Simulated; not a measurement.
# FeNi, PBE: a self-consistent calculation at fixed positions

Program: an electronic-structure code (development build), plane waves with its own PAW datasets. The cell is a known structure type with other elements put in, at an estimated volume, with no exact symmetry. It was generated, and needn't be a real material.

## Input

Lengths are in Å, energies in eV and positions fractional. Keys for the starting density, mixing and convergence are left out.

```yaml
crystal:
  lattice:
    - [2.63077596, 0.00779751, -0.02935756]
    - [-1.31083033, 2.22569898, -0.03132665]
    - [-0.00426612, 0.08420565, 4.18266099]
  atoms:
    - { symbol: Fe, position: [0.333599947, 0.632960865, 0.243510978], spin: 2.47, spin_axis: [-0.77451, -0.49379, 0.39534] }
    - { symbol: Ni, position: [0.648132135, 0.360794848, 0.751302021], spin: 1.24, spin_axis: [-0.0935, 0.96589, -0.24149] }
kpoints:
  mp_grid: { grid: [8, 8, 4], shift: [0.0, 0.5, 0.5] }
magnetization:
  noncollinear: true
  spin_orbit: false
scf:
  occupations: { method: fermi_dirac }
hamiltonian:
  pseudopotentials: { kind: paw }
  xc: pbe
basis:
  ecutwfc: 420
```

## Result

The moments were held by a constraint that the input above leaves out: spin_locking {"lock_directions": true}.

- Free energy: -10319.9790 eV per cell, -5159.9895 eV per atom (its zero depends on the PAW datasets)
- Energy extrapolated to zero smearing: -10319.9308 eV per cell
- Valence electrons: 34
- k-points at the start of the run: 128
- Spin: spinor wavefunctions
- Total spin moment of the cell: about (-2.1, -1.3, 1.1) μB

Electrons near each atom are the smooth valence density's integral over a sphere (radii in Å: Fe 1.40, Ni 1.38). The spheres may overlap, only waves up to 11 Å⁻¹ are summed, and the values aren't ionic charges. The spin moments are the program's own, under a smooth weight round each atom that overlaps its neighbours', so an atom can show some of a neighbour's spin and they needn't add up to the total.

| Atom | Electrons | Spin moment (x, y, z), μB |
|---|---|---|
| Fe 1 | 15.71 | -2.03, -1.29, 1.03 |
| Ni 2 | 17.75 | -0.03, -0.02, 0.01 |

Long-wave Fourier components of the smooth valence density, as its integral over the cell times exp(-iG·r), in electrons:

| h k l | d, Å | Re | Im |
|---|---|---|---|
| 0 0 1 | 4.183 | 0.67 | 2.18 |
| 1 0 0 | 2.271 | -11.6 | 1.14 |
| 1 -1 0 | 2.261 | -5.50 | -2.30 |
| 0 1 0 | 2.230 | -13.5 | -1.89 |
| 0 0 2 | 2.092 | -19.5 | -0.53 |
| 1 0 -1 | 2.005 | 15.4 | 1.82 |
| 1 -1 -1 | 1.997 | -18.2 | 0.12 |
| 1 0 1 | 1.987 | -15.7 | -2.26 |
| 1 -1 1 | 1.980 | 17.8 | 0.35 |
| 0 1 -1 | 1.968 | -14.3 | 1.28 |
| 0 1 1 | 1.968 | 13.7 | -0.91 |
| 1 0 -2 | 1.547 | 8.51 | -1.30 |
| 1 -1 -2 | 1.543 | 3.18 | 1.83 |
| 1 0 2 | 1.530 | 7.32 | -0.95 |
